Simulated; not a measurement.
# K2ScF5Na, RPBE: a self-consistent calculation at fixed positions

Program: an electronic-structure code (development build), plane waves with its own PAW datasets. The cell is a crystal's, with a point defect. It was generated, and needn't be a real material.

## Input

Lengths are in Å, energies in eV and positions fractional. Keys for the starting density, mixing and convergence are left out.

```yaml
crystal:
  lattice:
    - [-0.145867, 4.300489, 4.344219]
    - [4.329714, -0.029007, 4.227359]
    - [4.311374, 4.165289, -0.010667]
  atoms:
    - { symbol: K, position: [0.254303, 0.248178, 0.196866] }
    - { symbol: K, position: [0.760746, 0.762126, 0.758063] }
    - { symbol: Sc, position: [0.023239, 0.962586, 0.040483] }
    - { symbol: F, position: [0.772058, 0.2606, 0.241509] }
    - { symbol: F, position: [0.217957, 0.771116, 0.251599] }
    - { symbol: F, position: [0.248032, 0.770974, 0.786031] }
    - { symbol: F, position: [0.237442, 0.245727, 0.754887] }
    - { symbol: F, position: [0.78874, 0.77657, 0.212253] }
    - { symbol: Na, position: [0.496081, 0.515552, 0.43696] }
kpoints:
  mp_grid: { grid: [4, 4, 4], shift: [0.0, 0.5, 0.0] }
magnetization:
  spin_polarized: false
scf:
  occupations: { method: methfessel_paxton, width: 0.2987 }
  lower_state_search: "off"
hamiltonian:
  pseudopotentials: { kind: paw }
  xc: rpbe
basis:
  ecutwfc: 420
```

## Result

- Free energy: -10776.4210 eV per cell, -1197.3801 eV per atom (its zero depends on the PAW datasets)
- Energy extrapolated to zero smearing: -10776.4162 eV per cell
- Valence electrons: 73
- k-points at the start of the run: 32
- Spin: not polarised

Electrons near each atom are the smooth valence density's integral over a sphere (radii in Å: K 1.40, Sc 1.40, F 0.96, Na 1.40). The spheres may overlap, only waves up to 11 Å⁻¹ are summed, and the values aren't ionic charges.

| Atom | Electrons |
|---|---|
| K 1 | 7.84 |
| K 2 | 7.83 |
| Sc 3 | 10.89 |
| F 4 | 6.72 |
| F 5 | 6.86 |
| F 6 | 6.73 |
| F 7 | 6.71 |
| F 8 | 6.78 |
| Na 9 | 8.63 |

Long-wave Fourier components of the smooth valence density, as its integral over the cell times exp(-iG·r), in electrons:

| h k l | d, Å | Re | Im |
|---|---|---|---|
| 1 0 0 | 5.129 | 5.36 | -7.96 |
| 0 1 0 | 4.947 | 3.61 | 8.71 |
| 0 0 1 | 4.918 | 7.08 | -11.0 |
| 1 1 1 | 4.906 | 0.70 | -10.8 |
| 0 1 1 | 4.390 | 9.28 | 2.52 |
| 1 1 0 | 4.289 | 9.27 | 1.40 |
| 1 0 1 | 4.244 | 20.4 | -4.01 |
| 1 0 -1 | 3.113 | 6.72 | -0.76 |
| 1 -1 0 | 3.110 | 17.8 | -4.17 |
| 2 1 1 | 3.054 | 16.8 | -2.98 |
| 1 2 1 | 3.025 | 6.96 | 6.91 |
| 1 1 2 | 2.996 | 15.0 | 7.57 |
| 0 1 -1 | 2.981 | 16.1 | 0.49 |
| 1 -1 -1 | 2.689 | 2.77 | -4.77 |

This state isn't known to be the ground state.
